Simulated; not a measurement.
# RbF, a composed functional: a self-consistent calculation at fixed positions

Program: an electronic-structure code (development build), plane waves with its own PAW datasets. The cell is a known structure type with other elements put in, then strained and with its atoms displaced. It was generated, and needn't be a real material.

## Input

Lengths are in Å, energies in eV and positions fractional. Keys for the starting density, mixing and convergence are left out.

```yaml
crystal:
  lattice:
    - [-0.003204, 2.999594, 2.98835]
    - [2.993726, -0.006572, 2.991718]
    - [2.964421, 2.973657, 0.022732]
  atoms:
    - { symbol: Rb, position: [0.964234, 0.051565, 0.961396] }
    - { symbol: F, position: [0.569386, 0.463135, 0.435786] }
kpoints:
  mp_grid: { grid: [5, 5, 5], shift: [0.5, 0.5, 0.0] }
magnetization:
  spin_polarized: false
scf:
  occupations: { method: fermi_dirac, width: 0.0183 }
  lower_state_search: "off"
hamiltonian:
  pseudopotentials: { kind: paw }
  xc: { exchange: slater, correlation: lda }
basis:
  ecutwfc: 420
```

## Result

- Free energy: -3966.8761 eV per cell, -1983.4380 eV per atom (its zero depends on the PAW datasets)
- Energy extrapolated to zero smearing: -3966.8761 eV per cell
- Valence electrons: 16
- k-points at the start of the run: 63
- Spin: not polarised

Electrons near each atom are the smooth valence density's integral over a sphere (radii in Å: Rb 1.40, F 0.96). The spheres may overlap, only waves up to 11 Å⁻¹ are summed, and the values aren't ionic charges.

| Atom | Electrons |
|---|---|
| Rb 1 | 7.45 |
| F 2 | 6.63 |

Long-wave Fourier components of the smooth valence density, as the integral over the cell of the density times exp(-iG·r), in electrons:

| h k l | d, Å | Re | Im |
|---|---|---|---|
| 0 1 0 | 3.460 | -1.15 | -2.93 |
| 1 0 0 | 3.454 | -0.62 | 3.61 |
| 1 1 1 | 3.450 | -1.00 | -0.48 |
| 0 0 1 | 3.414 | -0.76 | -1.17 |
| 1 0 1 | 2.990 | 9.31 | 1.69 |
| 0 1 1 | 2.981 | 8.63 | 2.98 |
| 1 1 0 | 2.978 | 9.58 | -1.54 |
| 1 -1 0 | 2.122 | 5.16 | -1.47 |
| 2 1 1 | 2.117 | 6.09 | -0.21 |
| 1 2 1 | 2.116 | 5.93 | 1.37 |
| 0 1 -1 | 2.103 | 5.89 | -1.85 |
| 1 1 2 | 2.099 | 5.38 | 3.15 |
| 1 0 -1 | 2.098 | 4.88 | -3.13 |
| 2 0 1 | 1.809 | -2.08 | 2.39 |

This state isn't known to be the ground state.
